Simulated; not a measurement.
# Si2DyRh3, r2SCAN with spin-orbit coupling: a self-consistent calculation at fixed positions

Program: an electronic-structure code (development build), plane waves with its own PAW datasets. The cell is strained, with displaced atoms. It was generated, and needn't be a real material.

## Input

Lengths are in Å, energies in eV and positions fractional. Keys for the starting density, mixing and convergence are left out.

```yaml
crystal:
  lattice:
    - [5.376733, 0.032062, 0.003913]
    - [-2.6606, 4.589458, -0.034185]
    - [0.002526, -0.024021, 3.378558]
  atoms:
    - { symbol: Si, position: [0.326501, 0.666364, 0.005843] }
    - { symbol: Si, position: [0.672189, 0.31971, 0.018688] }
    - { symbol: Dy, position: [0.970328, 0.96182, 0.992537], spin: 5, spin_axis: [0.00075, -0.00711, 0.99997] }
    - { symbol: Rh, position: [0.545386, 0.053712, 0.488493], spin: 1, spin_axis: [0.00075, -0.00711, 0.99997] }
    - { symbol: Rh, position: [0.514614, 0.539656, 0.525878], spin: 1, spin_axis: [0.00075, -0.00711, 0.99997] }
    - { symbol: Rh, position: [0.990438, 0.528496, 0.559071], spin: 1, spin_axis: [0.00075, -0.00711, 0.99997] }
kpoints:
  mp_grid: { grid: [4, 4, 5], shift: [0.0, 0.0, 0.5] }
magnetization:
  noncollinear: true
  spin_orbit: true
scf:
  occupations: { method: fermi_dirac }
hamiltonian:
  pseudopotentials: { kind: paw_fr }
  xc: r2scan
basis:
  ecutwfc: 500
```

## Result

- Free energy: -31104.2818 eV per cell, -5184.0470 eV per atom (its zero depends on the PAW datasets)
- Energy extrapolated to zero smearing: -31104.2367 eV per cell
- Valence electrons: 79
- k-points at the start of the run: 80
- Spin: spinor wavefunctions
- Total spin moment of the cell: about (0.0, 0.0, 4.8) μB

Electrons near each atom are the smooth valence density's integral over a sphere (radii in Å: Si 1.40, Dy 1.40, Rh 1.40). The spheres may overlap, only waves up to 11 Å⁻¹ are summed, and the values aren't ionic charges. The spin moments are the program's own, under a smooth weight round each atom that overlaps its neighbours', so an atom can show some of a neighbour's spin and they needn't add up to the total.

| Atom | Electrons | Spin moment (x, y, z), μB |
|---|---|---|
| Si 1 | 4.57 | 0.00, 0.00, 0.00 |
| Si 2 | 5.26 | 0.00, 0.00, 0.00 |
| Dy 3 | 17.92 | 0.00, -0.03, 4.62 |
| Rh 4 | 17.22 | 0.00, 0.00, -0.01 |
| Rh 5 | 17.00 | 0.00, 0.00, -0.01 |
| Rh 6 | 17.15 | 0.00, 0.00, -0.01 |

Long-wave Fourier components of the smooth valence density, as its integral over the cell times exp(-iG·r), in electrons:

| h k l | d, Å | Re | Im |
|---|---|---|---|
| 1 0 0 | 4.668 | 0.17 | 9.05 |
| 1 -1 0 | 4.619 | -0.39 | -2.58 |
| 0 1 0 | 4.605 | -0.69 | 4.99 |
| 0 0 1 | 3.378 | -17.8 | 5.78 |
| 1 0 -1 | 2.744 | 21.0 | -5.41 |
| 0 1 -1 | 2.742 | 21.3 | 7.26 |
| 1 -1 1 | 2.738 | 20.4 | 0.00 |
| 1 0 1 | 2.729 | 20.5 | 1.29 |
| 1 -1 -1 | 2.716 | 19.3 | 1.13 |
| 0 1 1 | 2.706 | 18.1 | -3.23 |
| 2 -1 0 | 2.688 | 3.27 | -4.33 |
| 1 1 0 | 2.680 | 3.50 | 8.52 |
| 1 -2 0 | 2.652 | 3.31 | -7.13 |
| 2 0 0 | 2.334 | 32.3 | -1.32 |

This state isn't known to be the ground state. An open f shell has many self-consistent states, and a run often ends in a higher one.
